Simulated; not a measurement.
# Zn5Tl4, a composed functional: a self-consistent calculation at fixed positions

Program: an electronic-structure code (development build), plane waves with its own PAW datasets. The cell is a known structure type with other elements put in, then strained and with its atoms displaced. It was generated, and needn't be a real material.

## Input

Lengths are in Å, energies in eV and positions fractional. Keys for the starting density, mixing and convergence are left out.

```yaml
crystal:
  lattice:
    - [-0.103164, -0.050743, 3.78615]
    - [4.960544, -5.241657, 1.820637]
    - [5.302447, 5.480396, -2.105747]
  atoms:
    - { symbol: Zn, position: [0.386407, 0.018773, 0.67975] }
    - { symbol: Zn, position: [0.34199, 0.374221, 0.996348] }
    - { symbol: Zn, position: [0.676186, 0.012851, 0.356664] }
    - { symbol: Zn, position: [0.668078, 0.65715, 0.996523] }
    - { symbol: Tl, position: [0.97922, 0.343766, 0.369766] }
    - { symbol: Tl, position: [0.419697, 0.631991, 0.37475] }
    - { symbol: Tl, position: [0.992596, 0.687525, 0.626529] }
    - { symbol: Tl, position: [0.643941, 0.335781, 0.659161] }
    - { symbol: Zn, position: [0.911783, 0.027003, 0.974054] }
kpoints:
  mp_grid: { grid: [5, 3, 3], shift: [0.5, 0.5, 0.5] }
magnetization:
  spin_polarized: false
scf:
  occupations: { method: fermi_dirac, width: 0.1146 }
  lower_state_search: "off"
hamiltonian:
  pseudopotentials: { kind: paw }
  xc: { exchange: { b88: 0.62, rpw86: 0.38 }, correlation: pbe }
basis:
  ecutwfc: 420
```

## Result

- Free energy: -62682.7172 eV per cell, -6964.7464 eV per atom (its zero depends on the PAW datasets)
- Energy extrapolated to zero smearing: -62682.6314 eV per cell
- Valence electrons: 112
- k-points at the start of the run: 23
- Spin: not polarised

Electrons near each atom are the smooth valence density's integral over a sphere (radii in Å: Zn 1.40, Tl 1.40). The spheres may overlap, only waves up to 11 Å⁻¹ are summed, and the values aren't ionic charges.

| Atom | Electrons |
|---|---|
| Zn 1 | 11.08 |
| Zn 2 | 10.96 |
| Zn 3 | 10.95 |
| Zn 4 | 10.94 |
| Tl 5 | 11.49 |
| Tl 6 | 11.54 |
| Tl 7 | 11.49 |
| Tl 8 | 11.42 |
| Zn 9 | 10.92 |

Long-wave Fourier components of the smooth valence density, as its integral over the cell times exp(-iG·r), in electrons:

| h k l | d, Å | Re | Im |
|---|---|---|---|
| 0 0 1 | 7.556 | -8.67 | 5.02 |
| 0 1 0 | 7.227 | -5.17 | -3.03 |
| 0 1 -1 | 5.330 | 0.10 | -5.25 |
| 0 1 1 | 5.122 | 0.96 | 3.63 |
| 0 0 2 | 3.778 | 15.3 | 6.51 |
| 0 2 0 | 3.614 | 9.52 | -5.14 |
| 1 0 -1 | 3.611 | -3.18 | 2.17 |
| 1 1 -1 | 3.591 | 5.32 | 3.69 |
| 1 0 0 | 3.536 | -8.73 | 11.2 |
| 1 1 0 | 3.486 | 0.01 | 6.07 |
| 0 1 -2 | 3.405 | -10.8 | 2.38 |
| 0 2 -1 | 3.312 | 4.59 | 2.31 |
| 0 1 2 | 3.295 | -6.33 | 4.69 |
| 0 2 1 | 3.211 | 2.81 | -1.71 |

This state isn't known to be the ground state.
